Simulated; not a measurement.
# Si4V2, r2SCAN: a self-consistent calculation at fixed positions

Program: an electronic-structure code (development build), plane waves with its own PAW datasets. The cell is a known structure type with other elements put in, at an estimated volume. It was generated, and needn't be a real material.

## Input

Lengths are in Å, energies in eV and positions fractional. Keys for the starting density, mixing and convergence are left out.

```yaml
crystal:
  lattice:
    - [3.014822, 0.0, 0.0]
    - [1.507411, -5.315351, 0.0]
    - [0.0, 0.0, -4.737373]
  atoms:
    - { symbol: Si, position: [0.4299, 0.1402, 0.8833] }
    - { symbol: Si, position: [0.5701, 0.8598, 0.3833] }
    - { symbol: Si, position: [0.298, 0.404, 0.1997] }
    - { symbol: Si, position: [0.702, 0.596, 0.6997] }
    - { symbol: V, position: [0.09314, 0.81372, 0.0] }
    - { symbol: V, position: [0.90686, 0.18628, 0.5] }
kpoints:
  mp_grid: { grid: [6, 4, 4], shift: [0.5, 0.0, 0.5] }
magnetization:
  spin_polarized: false
scf:
  occupations: { method: fermi_dirac }
  lower_state_search: "off"
hamiltonian:
  pseudopotentials: { kind: paw }
  xc: r2scan
basis:
  ecutwfc: 500
```

## Result

- Free energy: -8386.8516 eV per cell, -1397.8086 eV per atom (its zero depends on the PAW datasets)
- Energy extrapolated to zero smearing: -8386.7768 eV per cell
- Valence electrons: 42
- k-points at the start of the run: 24
- Spin: not polarised

Electrons near each atom are the smooth valence density's integral over a sphere (radii in Å: Si 1.40, V 1.40). The spheres may overlap, only waves up to 11 Å⁻¹ are summed, and the values aren't ionic charges.

| Atom | Electrons |
|---|---|
| Si 1 | 4.15 |
| Si 2 | 4.15 |
| Si 3 | 3.95 |
| Si 4 | 3.95 |
| V 5 | 12.98 |
| V 6 | 12.98 |

Long-wave Fourier components of the smooth valence density, as its integral over the cell times exp(-iG·r), in electrons:

| h k l | d, Å | Re | Im |
|---|---|---|---|
| 0 1 0 | 5.315 | 7.65 | 0.00 |
| 0 1 1 | 3.537 | -0.05 | 14.9 |
| 0 1 -1 | 3.537 | 0.05 | 14.9 |
| 1 0 0 | 2.900 | 11.1 | 0.00 |
| 1 1 0 | 2.900 | 11.1 | 0.00 |
| 0 2 0 | 2.658 | -10.6 | 0.00 |
| 1 0 1 | 2.474 | -0.68 | -8.56 |
| 1 0 -1 | 2.474 | 0.68 | -8.56 |
| 1 1 1 | 2.474 | 0.68 | 8.56 |
| 1 1 -1 | 2.474 | -0.68 | 8.56 |
| 0 0 2 | 2.369 | 13.2 | 0.31 |
| 0 2 1 | 2.318 | 1.14 | 9.29 |
| 0 2 -1 | 2.318 | -1.14 | 9.29 |
| 1 2 0 | 2.296 | -2.07 | 0.00 |

This state isn't known to be the ground state.
